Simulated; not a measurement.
# Ir2Li2Sn8, r2SCAN: a self-consistent calculation at fixed positions

Program: an electronic-structure code (development build), plane waves with its own PAW datasets. The cell is strained, with displaced atoms. It was generated, and needn't be a real material.

## Input

Lengths are in Å, energies in eV and positions fractional. Keys for the starting density, mixing and convergence are left out.

```yaml
crystal:
  lattice:
    - [-0.015021, 6.598502, 0.018561]
    - [6.589522, -0.015021, -0.023178]
    - [3.3072, 3.275765, -5.662831]
  atoms:
    - { symbol: Ir, position: [0.257647, 0.253026, 0.511865] }
    - { symbol: Ir, position: [0.755118, 0.736809, 0.514986] }
    - { symbol: Li, position: [0.997432, 0.987134, 0.992587] }
    - { symbol: Li, position: [0.48918, 0.48938, 0.006046] }
    - { symbol: Sn, position: [0.69098, 0.500189, 0.279581] }
    - { symbol: Sn, position: [0.499506, 0.026594, 0.28971] }
    - { symbol: Sn, position: [0.001949, 0.208604, 0.286926] }
    - { symbol: Sn, position: [0.228306, 0.703219, 0.258442] }
    - { symbol: Sn, position: [0.799771, 0.286473, 0.742912] }
    - { symbol: Sn, position: [0.975888, 0.78968, 0.737297] }
    - { symbol: Sn, position: [0.48362, 0.977614, 0.735696] }
    - { symbol: Sn, position: [0.283494, 0.461716, 0.735886] }
kpoints:
  mp_grid: { grid: [3, 3, 3], shift: [0.5, 0.0, 0.5] }
magnetization:
  spin_polarized: false
scf:
  occupations: { method: fermi_dirac }
  lower_state_search: "off"
hamiltonian:
  pseudopotentials: { kind: paw }
  xc: r2scan
basis:
  ecutwfc: 500
```

## Result

- Free energy: -72619.5994 eV per cell, -6051.6333 eV per atom (its zero depends on the PAW datasets)
- Energy extrapolated to zero smearing: -72619.5493 eV per cell
- Valence electrons: 152
- k-points at the start of the run: 14
- Spin: not polarised

Electrons near each atom are the smooth valence density's integral over a sphere (radii in Å: Ir 1.40, Li 1.40, Sn 1.40). The spheres may overlap, only waves up to 11 Å⁻¹ are summed, and the values aren't ionic charges.

| Atom | Electrons |
|---|---|
| Ir 1 | 16.18 |
| Ir 2 | 15.94 |
| Li 3 | 2.84 |
| Li 4 | 2.87 |
| Sn 5 | 12.36 |
| Sn 6 | 12.30 |
| Sn 7 | 12.29 |
| Sn 8 | 12.29 |
| Sn 9 | 12.31 |
| Sn 10 | 12.30 |
| Sn 11 | 12.32 |
| Sn 12 | 12.32 |

Long-wave Fourier components of the smooth valence density, as its integral over the cell times exp(-iG·r), in electrons:

| h k l | d, Å | Re | Im |
|---|---|---|---|
| 1 0 0 | 5.715 | -1.79 | -0.70 |
| 0 1 1 | 5.712 | -0.62 | 3.54 |
| 1 0 1 | 5.687 | -0.30 | 2.82 |
| 0 1 0 | 5.678 | -1.60 | -3.22 |
| 0 0 1 | 5.660 | -35.9 | 3.24 |
| 1 -1 0 | 4.673 | 4.40 | -0.81 |
| 1 1 1 | 4.652 | 5.48 | -6.03 |
| 1 -1 -1 | 3.620 | -16.4 | -2.14 |
| 1 1 2 | 3.596 | -15.8 | 3.86 |
| 1 1 0 | 3.592 | -14.7 | -0.10 |
| 1 -1 1 | 3.588 | -17.6 | 4.72 |
| 2 0 1 | 3.299 | 1.12 | -3.34 |
| 0 2 1 | 3.295 | -2.76 | -0.34 |
| 0 1 2 | 3.285 | 4.09 | 3.36 |

This state isn't known to be the ground state.
